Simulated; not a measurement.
# NClCa2, r2SCAN: a self-consistent calculation at fixed positions

Program: an electronic-structure code (development build), plane waves with its own PAW datasets. The cell is a known structure type with other elements put in, at an estimated volume. It was generated, and needn't be a real material.

## Input

Lengths are in Å, energies in eV and positions fractional. Keys for the starting density, mixing and convergence are left out.

```yaml
crystal:
  lattice:
    - [1.896024, 3.284004, 0.0]
    - [-1.896024, 3.284004, 0.0]
    - [0.0, -2.189336, 6.792941]
  atoms:
    - { symbol: "N", position: [0.5, 0.5, 0.5] }
    - { symbol: Cl, position: [0.0, 0.0, 0.0] }
    - { symbol: Ca, position: [0.2308, 0.2308, 0.6924] }
    - { symbol: Ca, position: [0.7692, 0.7692, 0.3076] }
kpoints:
  mp_grid: { grid: [6, 6, 3], shift: [0.0, 0.0, 0.0] }
magnetization:
  spin_polarized: false
scf:
  occupations: { method: gaussian, width: 0.0109 }
  lower_state_search: "off"
hamiltonian:
  pseudopotentials: { kind: paw }
  xc: r2scan
basis:
  ecutwfc: 500
```

## Result

- Free energy: -5118.7355 eV per cell, -1279.6839 eV per atom (its zero depends on the PAW datasets)
- Energy extrapolated to zero smearing: -5118.7355 eV per cell
- Valence electrons: 32
- k-points at the start of the run: 34
- Spin: not polarised

Electrons near each atom are the smooth valence density's integral over a sphere (radii in Å: N 1.02, Cl 1.28, Ca 1.40). The spheres may overlap, only waves up to 11 Å⁻¹ are summed, and the values aren't ionic charges.

| Atom | Electrons |
|---|---|
| N 1 | 4.68 |
| Cl 2 | 6.26 |
| Ca 3 | 8.45 |
| Ca 4 | 8.45 |

Long-wave Fourier components of the smooth valence density, as its integral over the cell times exp(-iG·r), in electrons:

| h k l | d, Å | Re | Im |
|---|---|---|---|
| 0 0 1 | 6.793 | -4.94 | 0.00 |
| 0 0 2 | 3.397 | -1.12 | 0.00 |
| 0 1 0 | 3.242 | 1.51 | 0.00 |
| 1 0 0 | 3.242 | 1.51 | 0.00 |
| 1 1 -1 | 3.242 | 1.51 | 0.00 |
| 0 1 -1 | 3.126 | -3.84 | 0.00 |
| 1 0 -1 | 3.126 | -3.84 | 0.00 |
| 1 1 0 | 3.126 | -3.84 | 0.00 |
| 0 1 1 | 2.760 | 15.7 | 0.00 |
| 1 0 1 | 2.760 | 15.7 | 0.00 |
| 1 1 -2 | 2.760 | 15.7 | 0.00 |
| 0 1 -2 | 2.557 | 5.28 | 0.00 |
| 1 0 -2 | 2.557 | 5.28 | 0.00 |
| 1 1 1 | 2.557 | 5.28 | 0.00 |

This state isn't known to be the ground state.
